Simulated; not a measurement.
# P6Sr2CuTe, PBE with spin-orbit coupling: a self-consistent calculation at fixed positions

Program: an electronic-structure code (development build), plane waves with its own PAW datasets. The cell is a known structure type with other elements put in, at an estimated volume. It was generated, and needn't be a real material.

## Input

Lengths are in Å, energies in eV and positions fractional. Keys for the starting density, mixing and convergence are left out.

```yaml
crystal:
  lattice:
    - [0.0, 6.136528, 0.0]
    - [6.136528, 0.0, 0.0]
    - [3.068264, 3.068264, -4.783301]
  atoms:
    - { symbol: P, position: [0.206, 0.297, 0.0] }
    - { symbol: P, position: [0.297, 0.794, 0.0] }
    - { symbol: P, position: [0.794, 0.703, 0.0] }
    - { symbol: P, position: [0.703, 0.206, 0.0] }
    - { symbol: P, position: [0.28, 0.28, 0.44] }
    - { symbol: P, position: [0.72, 0.72, 0.56] }
    - { symbol: Sr, position: [0.75, 0.25, 0.5] }
    - { symbol: Sr, position: [0.25, 0.75, 0.5] }
    - { symbol: Cu, position: [0.0, 0.0, 0.0] }
    - { symbol: Te, position: [0.5, 0.5, 0.0] }
kpoints:
  mp_grid: { grid: [4, 4, 4], shift: [0.0, 0.0, 0.0] }
magnetization:
  noncollinear: true
  spin_orbit: true
scf:
  occupations: { method: fermi_dirac }
hamiltonian:
  pseudopotentials: { kind: paw_fr }
  xc: pbe
basis:
  ecutwfc: 420
```

## Result

- Free energy: -25222.2090 eV per cell, -2522.2209 eV per atom (its zero depends on the PAW datasets)
- Energy extrapolated to zero smearing: -25222.1211 eV per cell
- Valence electrons: 85
- k-points at the start of the run: 64 (the crystal's symmetry wasn't imposed)
- Spin: spinor wavefunctions, with every site's spin moment under 0.01 μB

Electrons near each atom are the smooth valence density's integral over a sphere (radii in Å: P 1.39, Sr 1.40, Cu 1.40, Te 1.40). The spheres may overlap, only waves up to 11 Å⁻¹ are summed, and the values aren't ionic charges.

| Atom | Electrons |
|---|---|
| P 1 | 4.86 |
| P 2 | 4.86 |
| P 3 | 4.86 |
| P 4 | 4.86 |
| P 5 | 4.91 |
| P 6 | 4.91 |
| Sr 7 | 8.16 |
| Sr 8 | 8.16 |
| Cu 9 | 19.16 |
| Te 10 | 15.76 |

Long-wave Fourier components of the smooth valence density, as its integral over the cell times exp(-iG·r), in electrons:

| h k l | d, Å | Re | Im |
|---|---|---|---|
| 0 1 0 | 5.165 | 2.70 | 0.00 |
| 0 1 1 | 5.165 | 2.70 | 0.00 |
| 1 0 0 | 5.165 | 2.70 | 0.00 |
| 1 0 1 | 5.165 | 2.70 | 0.00 |
| 0 0 1 | 4.783 | 22.4 | 0.00 |
| 1 1 1 | 4.339 | 20.5 | 0.00 |
| 1 -1 0 | 4.339 | 20.5 | 0.00 |
| 1 1 0 | 3.214 | 30.3 | 0.00 |
| 1 1 2 | 3.214 | 30.3 | 0.00 |
| 1 -1 1 | 3.214 | 30.3 | 0.00 |
| 1 -1 -1 | 3.214 | 30.3 | 0.00 |
| 0 2 1 | 3.068 | 31.1 | 0.00 |
| 2 0 1 | 3.068 | 31.1 | 0.00 |
| 0 1 2 | 2.830 | 7.01 | 0.00 |

This state isn't known to be the ground state.
